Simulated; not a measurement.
# CNH4, a composed functional: a self-consistent calculation at fixed positions

Program: an electronic-structure code (development build), plane waves with its own PAW datasets. The system is an isolated atom, molecule or cluster in a periodic box.

## Input

Lengths are in Å, energies in eV and positions fractional. Keys for the starting density, mixing and convergence are left out.

```yaml
crystal:
  lattice:
    - [12.62007, 0.0, 0.0]
    - [0.0, 11.294977, 0.0]
    - [0.0, 0.0, 11.488032]
  atoms:
    - { symbol: C, position: [0.551322755, 0.508690753, 0.513792726], spin: 0.0 }
    - { symbol: "N", position: [0.455755552, 0.54781643, 0.570649108], spin: 1.0 }
    - { symbol: H, position: [0.606625029, 0.569907017, 0.508247618], spin: 0.0 }
    - { symbol: H, position: [0.523226737, 0.466288628, 0.429350892], spin: 0.0 }
    - { symbol: H, position: [0.581836303, 0.430092983, 0.560492748], spin: 0.0 }
    - { symbol: H, position: [0.393374971, 0.507533309, 0.525924107], spin: 0.0 }
kpoints:
  mp_grid: { grid: [1, 1, 1], shift: [0.0, 0.0, 0.0] }
magnetization:
  spin_polarized: true
scf:
  occupations: { method: gaussian, width: 0.0452 }
hamiltonian:
  pseudopotentials: { kind: paw }
  xc: { exchange: r2scan, correlation: pbe }
basis:
  ecutwfc: 500
```

## Result

- Free energy: -699.3586 eV per cell, -116.5598 eV per atom (its zero depends on the PAW datasets)
- Energy extrapolated to zero smearing: -699.3586 eV per cell
- Valence electrons: 13
- k-points at the start of the run: 1
- Spin: collinear
- Total spin moment of the cell: about 1.0 μB

Electrons near each atom are the smooth valence density's integral over a sphere (radii in Å: C 1.06, N 1.02, H 0.66). The spheres may overlap, only waves up to 11 Å⁻¹ are summed, and the values aren't ionic charges. The spin moments are the program's own, from other spheres that don't overlap.

| Atom | Electrons | Spin moment, μB |
|---|---|---|
| C 1 | 4.82 | -0.01 |
| N 2 | 5.05 | 0.25 |
| H 3 | 1.03 | 0.01 |
| H 4 | 0.84 | 0.01 |
| H 5 | 0.86 | 0.04 |
| H 6 | 0.94 | -0.01 |

Long-wave Fourier components of the smooth valence density, as its integral over the cell times exp(-iG·r), in electrons:

| h k l | d, Å | Re | Im |
|---|---|---|---|
| 1 0 0 | 12.620 | -11.7 | 0.47 |
| 0 0 1 | 11.488 | -11.9 | 2.70 |
| 0 1 0 | 11.295 | -12.1 | 1.62 |
| 1 0 1 | 8.495 | 11.2 | -3.00 |
| 1 0 -1 | 8.495 | 10.2 | 1.89 |
| 1 1 0 | 8.416 | 11.4 | -1.89 |
| 1 -1 0 | 8.416 | 10.6 | 1.04 |
| 0 1 1 | 8.054 | 10.4 | -3.90 |
| 0 1 -1 | 8.054 | 11.7 | 1.03 |
| 1 1 1 | 6.789 | -10.1 | 4.27 |
| 1 1 -1 | 6.789 | -10.5 | -0.66 |
| 1 -1 1 | 6.789 | -10.8 | 1.22 |
| 1 -1 -1 | 6.789 | -8.62 | -2.80 |
| 2 0 0 | 6.310 | 8.55 | -0.69 |

This state isn't known to be the ground state.
